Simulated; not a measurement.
# O2Te8Cs2, a composed functional: a self-consistent calculation at fixed positions

Program: an electronic-structure code (development build), plane waves with its own PAW datasets. The cell is a known structure type with other elements put in, then strained and with its atoms displaced. It was generated, and needn't be a real material.

## Input

Lengths are in Å, energies in eV and positions fractional. Keys for the starting density, mixing and convergence are left out.

```yaml
crystal:
  lattice:
    - [6.589317, -0.013676, -0.021455]
    - [-0.013676, 6.60351, 0.005572]
    - [-0.029392, 0.007634, 9.058372]
  atoms:
    - { symbol: O, position: [0.247832, 0.256116, 0.490397] }
    - { symbol: O, position: [0.753171, 0.754584, 0.506242] }
    - { symbol: Te, position: [0.600386, 0.107528, 0.296772] }
    - { symbol: Te, position: [0.385313, 0.604308, 0.306455] }
    - { symbol: Te, position: [0.89826, 0.404066, 0.309397] }
    - { symbol: Te, position: [0.120403, 0.895736, 0.30815] }
    - { symbol: Te, position: [0.613612, 0.406587, 0.693986] }
    - { symbol: Te, position: [0.394315, 0.894188, 0.681462] }
    - { symbol: Te, position: [0.899048, 0.108135, 0.693503] }
    - { symbol: Te, position: [0.097102, 0.602674, 0.698144] }
    - { symbol: Cs, position: [0.259601, 0.266654, 0.986564] }
    - { symbol: Cs, position: [0.741822, 0.744066, 0.00216] }
kpoints:
  mp_grid: { grid: [3, 3, 2], shift: [0.5, 0.5, 0.0] }
magnetization:
  spin_polarized: false
scf:
  occupations: { method: fermi_dirac }
  lower_state_search: "off"
hamiltonian:
  pseudopotentials: { kind: paw }
  xc: { exchange: r2scan, correlation: pbe }
basis:
  ecutwfc: 500
```

## Result

- Free energy: -68454.2153 eV per cell, -5704.5179 eV per atom (its zero depends on the PAW datasets)
- Energy extrapolated to zero smearing: -68454.0077 eV per cell
- Valence electrons: 158
- k-points at the start of the run: 10
- Spin: not polarised

Electrons near each atom are the smooth valence density's integral over a sphere (radii in Å: O 0.95, Te 1.40, Cs 1.40). The spheres may overlap, only waves up to 11 Å⁻¹ are summed, and the values aren't ionic charges.

| Atom | Electrons |
|---|---|
| O 1 | 5.27 |
| O 2 | 5.27 |
| Te 3 | 13.95 |
| Te 4 | 14.00 |
| Te 5 | 13.93 |
| Te 6 | 13.99 |
| Te 7 | 13.96 |
| Te 8 | 13.94 |
| Te 9 | 13.94 |
| Te 10 | 13.95 |
| Cs 11 | 6.72 |
| Cs 12 | 6.72 |

Long-wave Fourier components of the smooth valence density, as its integral over the cell times exp(-iG·r), in electrons:

| h k l | d, Å | Re | Im |
|---|---|---|---|
| 0 0 1 | 9.058 | -37.9 | 0.03 |
| 0 1 0 | 6.604 | -2.57 | 0.88 |
| 1 0 0 | 6.589 | 0.15 | -1.39 |
| 1 0 -1 | 5.345 | 1.66 | -0.80 |
| 0 1 1 | 5.340 | -0.75 | -2.02 |
| 0 1 -1 | 5.332 | -0.60 | -0.05 |
| 1 0 1 | 5.312 | -3.64 | 3.32 |
| 1 -1 0 | 4.674 | -17.2 | -0.83 |
| 1 1 0 | 4.655 | 13.8 | -1.75 |
| 0 0 2 | 4.529 | -53.1 | -0.40 |
| 1 -1 -1 | 4.163 | 12.5 | -2.00 |
| 1 1 -1 | 4.146 | -12.5 | 2.48 |
| 1 -1 1 | 4.144 | 11.3 | 2.98 |
| 1 1 1 | 4.134 | -9.05 | 3.06 |

This state isn't known to be the ground state.
